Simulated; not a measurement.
# Sb4Nb2, a composed functional: a self-consistent calculation at fixed positions

Program: an electronic-structure code (development build), plane waves with its own PAW datasets. The cell is a known structure type with other elements put in, at an estimated volume. It was generated, and needn't be a real material.

## Input

Lengths are in Å, energies in eV and positions fractional. Keys for the starting density, mixing and convergence are left out.

```yaml
crystal:
  lattice:
    - [0.0, 3.652564, 0.0]
    - [5.052337, -1.826282, 0.0]
    - [-0.913891, 1.826282, -7.326607]
  atoms:
    - { symbol: Sb, position: [0.2069, 0.2541, 0.9743] }
    - { symbol: Sb, position: [0.9271, 0.7459, 0.0257] }
    - { symbol: Nb, position: [0.8444, 0.3844, 0.6956] }
    - { symbol: Nb, position: [0.1556, 0.6156, 0.3044] }
    - { symbol: Sb, position: [0.5828, 0.7968, 0.6072] }
    - { symbol: Sb, position: [0.3932, 0.2032, 0.3928] }
kpoints:
  mp_grid: { grid: [5, 4, 3], shift: [0.0, 0.5, 0.5] }
magnetization:
  spin_polarized: false
scf:
  occupations: { method: cold, width: 0.0377 }
  lower_state_search: "off"
hamiltonian:
  pseudopotentials: { kind: paw }
  xc: { exchange: r2scan, correlation: pbe }
basis:
  ecutwfc: 500
```

## Result

- Free energy: -35122.7525 eV per cell, -5853.7921 eV per atom (its zero depends on the PAW datasets)
- Energy extrapolated to zero smearing: -35122.7525 eV per cell
- Valence electrons: 86
- k-points at the start of the run: 30
- Spin: not polarised

Electrons near each atom are the smooth valence density's integral over a sphere (radii in Å: Sb 1.40, Nb 1.40). The spheres may overlap, only waves up to 11 Å⁻¹ are summed, and the values aren't ionic charges.

| Atom | Electrons |
|---|---|
| Sb 1 | 13.30 |
| Sb 2 | 13.30 |
| Nb 3 | 11.28 |
| Nb 4 | 11.28 |
| Sb 5 | 13.23 |
| Sb 6 | 13.23 |

Long-wave Fourier components of the smooth valence density, as its integral over the cell times exp(-iG·r), in electrons:

| h k l | d, Å | Re | Im |
|---|---|---|---|
| 0 0 1 | 7.327 | -2.18 | 0.00 |
| 0 1 0 | 5.013 | -8.67 | 0.00 |
| 0 1 -1 | 4.399 | -2.85 | 0.00 |
| 0 1 1 | 3.918 | 0.42 | 0.00 |
| 0 0 2 | 3.663 | 11.3 | 0.00 |
| 1 0 0 | 3.373 | 3.78 | -6.27 |
| 1 -1 1 | 3.373 | 3.77 | -6.27 |
| 1 0 1 | 3.311 | 4.35 | -5.47 |
| 1 -1 0 | 3.311 | 4.35 | -5.47 |
| 0 1 -2 | 3.149 | -8.24 | 0.00 |
| 1 0 -1 | 2.866 | 32.5 | -2.21 |
| 1 -1 2 | 2.866 | 32.5 | -2.21 |
| 0 1 2 | 2.797 | 23.6 | 0.00 |
| 1 0 2 | 2.754 | 19.8 | -5.30 |

This state isn't known to be the ground state.
